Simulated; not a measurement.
# Sb2Mg2Na2, r2SCAN: a self-consistent calculation at fixed positions

Program: an electronic-structure code (development build), plane waves with its own PAW datasets. The cell is a known structure type with other elements put in, at an estimated volume. It was generated, and needn't be a real material.

## Input

Lengths are in Å, energies in eV and positions fractional. Keys for the starting density, mixing and convergence are left out.

```yaml
crystal:
  lattice:
    - [4.591115, 0.0, 0.0]
    - [0.0, 4.591115, 0.0]
    - [0.0, 0.0, 7.41106]
  atoms:
    - { symbol: Sb, position: [0.25, 0.25, 0.21441] }
    - { symbol: Sb, position: [0.75, 0.75, 0.78559] }
    - { symbol: Mg, position: [0.75, 0.25, 0.0] }
    - { symbol: Mg, position: [0.25, 0.75, 0.0] }
    - { symbol: Na, position: [0.25, 0.25, 0.63048] }
    - { symbol: Na, position: [0.75, 0.75, 0.36952] }
kpoints:
  mp_grid: { grid: [4, 4, 3], shift: [0.0, 0.0, 0.5] }
magnetization:
  spin_polarized: false
scf:
  occupations: { method: fermi_dirac }
  lower_state_search: "off"
hamiltonian:
  pseudopotentials: { kind: paw }
  xc: r2scan
basis:
  ecutwfc: 500
```

## Result

- Free energy: -19832.0508 eV per cell, -3305.3418 eV per atom (its zero depends on the PAW datasets)
- Energy extrapolated to zero smearing: -19832.0508 eV per cell
- Valence electrons: 68
- k-points at the start of the run: 12
- Spin: not polarised

Electrons near each atom are the smooth valence density's integral over a sphere (radii in Å: Sb 1.40, Mg 1.40, Na 1.40). The spheres may overlap, only waves up to 11 Å⁻¹ are summed, and the values aren't ionic charges.

| Atom | Electrons |
|---|---|
| Sb 1 | 13.33 |
| Sb 2 | 13.33 |
| Mg 3 | 9.01 |
| Mg 4 | 9.01 |
| Na 5 | 8.20 |
| Na 6 | 8.20 |

Long-wave Fourier components of the smooth valence density, as its integral over the cell times exp(-iG·r), in electrons:

| h k l | d, Å | Re | Im |
|---|---|---|---|
| 0 0 1 | 7.411 | 13.1 | 0.00 |
| 0 1 1 | 3.903 | -10.6 | 0.00 |
| 0 1 -1 | 3.903 | 10.6 | 0.00 |
| 1 0 1 | 3.903 | -10.6 | 0.00 |
| 1 0 -1 | 3.903 | 10.6 | 0.00 |
| 0 0 2 | 3.705 | -4.49 | 0.00 |
| 1 1 0 | 3.246 | -18.1 | 0.00 |
| 1 -1 0 | 3.246 | 18.1 | 0.00 |
| 1 1 1 | 2.974 | 19.2 | 0.00 |
| 1 1 -1 | 2.974 | 19.2 | 0.00 |
| 1 -1 1 | 2.974 | -19.2 | 0.00 |
| 1 -1 -1 | 2.974 | -19.2 | 0.00 |
| 0 1 2 | 2.884 | -20.6 | 0.00 |
| 0 1 -2 | 2.884 | 20.6 | 0.00 |

This state isn't known to be the ground state.
